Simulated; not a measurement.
# Cd3SbSe4, RPBE: a self-consistent calculation at fixed positions

Program: an electronic-structure code (development build), plane waves with its own PAW datasets. The cell is a known structure type with other elements put in, at an estimated volume, with no exact symmetry. It was generated, and needn't be a real material.

## Input

Lengths are in Å, energies in eV and positions fractional. Keys for the starting density, mixing and convergence are left out.

```yaml
crystal:
  lattice:
    - [0.0840349, 6.0686267, -0.01821285]
    - [6.01793496, 0.0840349, -0.03083546]
    - [3.08170673, 3.09447656, -5.87887693]
  atoms:
    - { symbol: Cd, position: [0.466334, 0.523784, 0.964241] }
    - { symbol: Sb, position: [0.016129, 0.00465, 0.977879] }
    - { symbol: Se, position: [0.664675, 0.659336, 0.230072] }
    - { symbol: Se, position: [0.347874, 0.826036, 0.786583] }
    - { symbol: Se, position: [0.130155, 0.134372, 0.276207] }
    - { symbol: Se, position: [0.883035, 0.3928, 0.790274] }
    - { symbol: Cd, position: [0.701456, 0.274068, 0.486754] }
    - { symbol: Cd, position: [0.224735, 0.699954, 0.533223] }
kpoints:
  mp_grid: { grid: [4, 4, 3], shift: [0.0, 0.0, 0.0] }
magnetization:
  spin_polarized: false
scf:
  occupations: { method: fermi_dirac }
  lower_state_search: "off"
hamiltonian:
  pseudopotentials: { kind: paw }
  xc: rpbe
basis:
  ecutwfc: 420
```

## Result

- Free energy: -53178.9239 eV per cell, -6647.3655 eV per atom (its zero depends on the PAW datasets)
- Energy extrapolated to zero smearing: -53178.8704 eV per cell
- Valence electrons: 139
- k-points at the start of the run: 26
- Spin: not polarised

Electrons near each atom are the smooth valence density's integral over a sphere (radii in Å: Cd 1.40, Sb 1.40, Se 1.40). The spheres may overlap, only waves up to 11 Å⁻¹ are summed, and the values aren't ionic charges.

| Atom | Electrons |
|---|---|
| Cd 1 | 19.25 |
| Sb 2 | 13.29 |
| Se 3 | 15.28 |
| Se 4 | 15.76 |
| Se 5 | 15.07 |
| Se 6 | 15.37 |
| Cd 7 | 18.75 |
| Cd 8 | 18.92 |

Long-wave Fourier components of the smooth valence density, as its integral over the cell times exp(-iG·r), in electrons:

| h k l | d, Å | Re | Im |
|---|---|---|---|
| 0 0 1 | 5.854 | 1.07 | 7.36 |
| 1 0 1 | 5.400 | 6.17 | -2.85 |
| 1 0 0 | 5.374 | -2.36 | -5.72 |
| 0 1 1 | 5.373 | -8.13 | -2.12 |
| 0 1 0 | 5.329 | -15.5 | 6.51 |
| 1 1 1 | 4.332 | -5.02 | 2.25 |
| 1 -1 0 | 4.214 | -3.96 | 1.16 |
| 1 1 2 | 3.502 | 65.9 | 57.9 |
| 1 1 0 | 3.463 | 48.9 | -36.4 |
| 1 -1 -1 | 3.425 | 46.9 | 52.3 |
| 1 -1 1 | 3.415 | 40.7 | -35.1 |
| 1 0 2 | 3.291 | -9.64 | -2.93 |
| 0 1 2 | 3.289 | 3.31 | -4.09 |
| 1 0 -1 | 3.273 | -11.5 | -0.17 |

This state isn't known to be the ground state.
